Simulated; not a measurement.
# PC2H5Cl2, PBE: a self-consistent calculation at fixed positions

Program: an electronic-structure code (development build), plane waves with its own PAW datasets. The system is an isolated atom, molecule or cluster in a periodic box.

## Input

Lengths are in Å, energies in eV and positions fractional. Keys for the starting density, mixing and convergence are left out.

```yaml
crystal:
  lattice:
    - [13.188378, 0.0, 0.0]
    - [0.0, 14.196957, 0.0]
    - [0.0, 0.0, 14.811445]
  atoms:
    - { symbol: P, position: [0.567879035, 0.481426252, 0.513522993] }
    - { symbol: C, position: [0.461485361, 0.434879322, 0.567425256] }
    - { symbol: C, position: [0.500816046, 0.568860833, 0.438739121] }
    - { symbol: H, position: [0.595947588, 0.547920035, 0.583993838] }
    - { symbol: Cl, position: [0.408441669, 0.520510014, 0.640224433] }
    - { symbol: H, position: [0.404052412, 0.400913837, 0.52525617] }
    - { symbol: H, position: [0.486651726, 0.375347752, 0.617319132] }
    - { symbol: H, position: [0.467544444, 0.624652248, 0.481509977] }
    - { symbol: Cl, position: [0.574994449, 0.616174129, 0.359775567] }
    - { symbol: H, position: [0.437177767, 0.520911513, 0.412349791] }
kpoints:
  mp_grid: { grid: [1, 1, 1], shift: [0.0, 0.0, 0.0] }
magnetization:
  spin_polarized: false
scf:
  occupations: { method: cold, width: 0.0745 }
  lower_state_search: "off"
hamiltonian:
  pseudopotentials: { kind: paw }
  xc: pbe
basis:
  ecutwfc: 420
```

## Result

- Free energy: -3496.5841 eV per cell, -349.6584 eV per atom (its zero depends on the PAW datasets)
- Energy extrapolated to zero smearing: -3496.5841 eV per cell
- Valence electrons: 32
- k-points at the start of the run: 1
- Spin: not polarised

Electrons near each atom are the smooth valence density's integral over a sphere (radii in Å: P 1.39, C 1.06, H 0.66, Cl 1.28). The spheres may overlap, only waves up to 11 Å⁻¹ are summed, and the values aren't ionic charges.

| Atom | Electrons |
|---|---|
| P 1 | 5.32 |
| C 2 | 4.44 |
| C 3 | 4.47 |
| H 4 | 0.72 |
| Cl 5 | 6.37 |
| H 6 | 0.86 |
| H 7 | 0.78 |
| H 8 | 0.86 |
| Cl 9 | 6.49 |
| H 10 | 0.81 |

Long-wave Fourier components of the smooth valence density, as its integral over the cell times exp(-iG·r), in electrons:

| h k l | d, Å | Re | Im |
|---|---|---|---|
| 0 0 1 | 14.811 | -24.9 | 1.19 |
| 0 1 0 | 14.197 | -27.7 | 4.85 |
| 1 0 0 | 13.188 | -28.0 | -0.12 |
| 0 1 1 | 10.249 | 26.2 | -5.17 |
| 0 1 -1 | 10.249 | 17.2 | -0.67 |
| 1 0 1 | 9.850 | 27.0 | -0.88 |
| 1 0 -1 | 9.850 | 16.9 | 0.57 |
| 1 1 0 | 9.662 | 22.3 | -3.49 |
| 1 -1 0 | 9.662 | 26.2 | 4.89 |
| 1 1 1 | 8.093 | -26.1 | 5.51 |
| 1 1 -1 | 8.093 | -9.44 | -0.73 |
| 1 -1 1 | 8.093 | -20.5 | -2.57 |
| 1 -1 -1 | 8.093 | -20.3 | -2.88 |
| 0 0 2 | 7.406 | 9.43 | -1.83 |

This state isn't known to be the ground state.
